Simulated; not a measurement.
# Th2Te2O2, a composed functional: a self-consistent calculation at fixed positions

Program: an electronic-structure code (development build), plane waves with its own PAW datasets. The cell matches entry 4329801 of the Crystallography Open Database, at 1.010 times its volume per atom.

## Input

Lengths are in Å, energies in eV and positions fractional. Keys for the starting density, mixing and convergence are left out.

```yaml
crystal:
  lattice:
    - [4.131486, 0.0, 0.0]
    - [0.0, 4.131486, 0.0]
    - [0.0, 0.0, 7.554841]
  atoms:
    - { symbol: Th, position: [0.25, 0.25, 0.17116] }
    - { symbol: Th, position: [0.75, 0.75, 0.82884] }
    - { symbol: Te, position: [0.25, 0.25, 0.63421] }
    - { symbol: Te, position: [0.75, 0.75, 0.36579] }
    - { symbol: O, position: [0.75, 0.25, 0.0] }
    - { symbol: O, position: [0.25, 0.75, 0.0] }
kpoints:
  mp_grid: { grid: [3, 3, 2], shift: [0, 0, 0] }
magnetization:
  spin_polarized: false
scf:
  occupations: { method: fermi_dirac }
hamiltonian:
  pseudopotentials: { kind: paw }
  xc:
    exchange: hjs_pbesol
    correlation: pbesol
    exx: { coeff: 0.19, omega: 0.177 }
basis:
  ecutwfc: 420
```

## Result

The hybrid ran on the mesh above. Its free energy and density were then corrected to a 4×4×3 mesh, by adding the change that a PBEsol run showed between the two meshes.

- Free energy: -41162.3377 eV per cell, -6860.3896 eV per atom (its zero depends on the PAW datasets)
- Valence electrons: 68
- k-points at the start of the run: 6
- Spin: not polarised

Electrons near each atom are the smooth valence density's integral over a sphere (radii in Å: Th 1.40, Te 1.40, O 0.95). The spheres may overlap, only waves up to 11 Å⁻¹ are summed, and the values aren't ionic charges.

| Atom | Electrons |
|---|---|
| Th 1 | 8.45 |
| Th 2 | 8.45 |
| Te 3 | 14.27 |
| Te 4 | 14.27 |
| O 5 | 5.72 |
| O 6 | 5.72 |

Long-wave Fourier components of the smooth valence density, as its integral over the cell times exp(-iG·r), in electrons:

| h k l | d, Å | Re | Im |
|---|---|---|---|
| 0 0 1 | 7.555 | 1.36 | 0.00 |
| 0 0 2 | 3.777 | 1.26 | 0.00 |
| 0 1 1 | 3.625 | 7.15 | 0.00 |
| 0 1 -1 | 3.625 | -7.15 | 0.00 |
| 1 0 1 | 3.625 | 7.15 | 0.00 |
| 1 0 -1 | 3.625 | -7.15 | 0.00 |
| 1 1 0 | 2.921 | -16.6 | 0.00 |
| 1 -1 0 | 2.921 | 16.6 | 0.00 |
| 0 1 2 | 2.788 | -22.9 | 0.00 |
| 0 1 -2 | 2.788 | 22.9 | 0.00 |
| 1 0 2 | 2.788 | -22.9 | 0.00 |
| 1 0 -2 | 2.788 | 22.9 | 0.00 |
| 1 1 1 | 2.725 | 17.0 | 0.00 |
| 1 1 -1 | 2.725 | 17.0 | 0.00 |

This state isn't known to be the ground state.
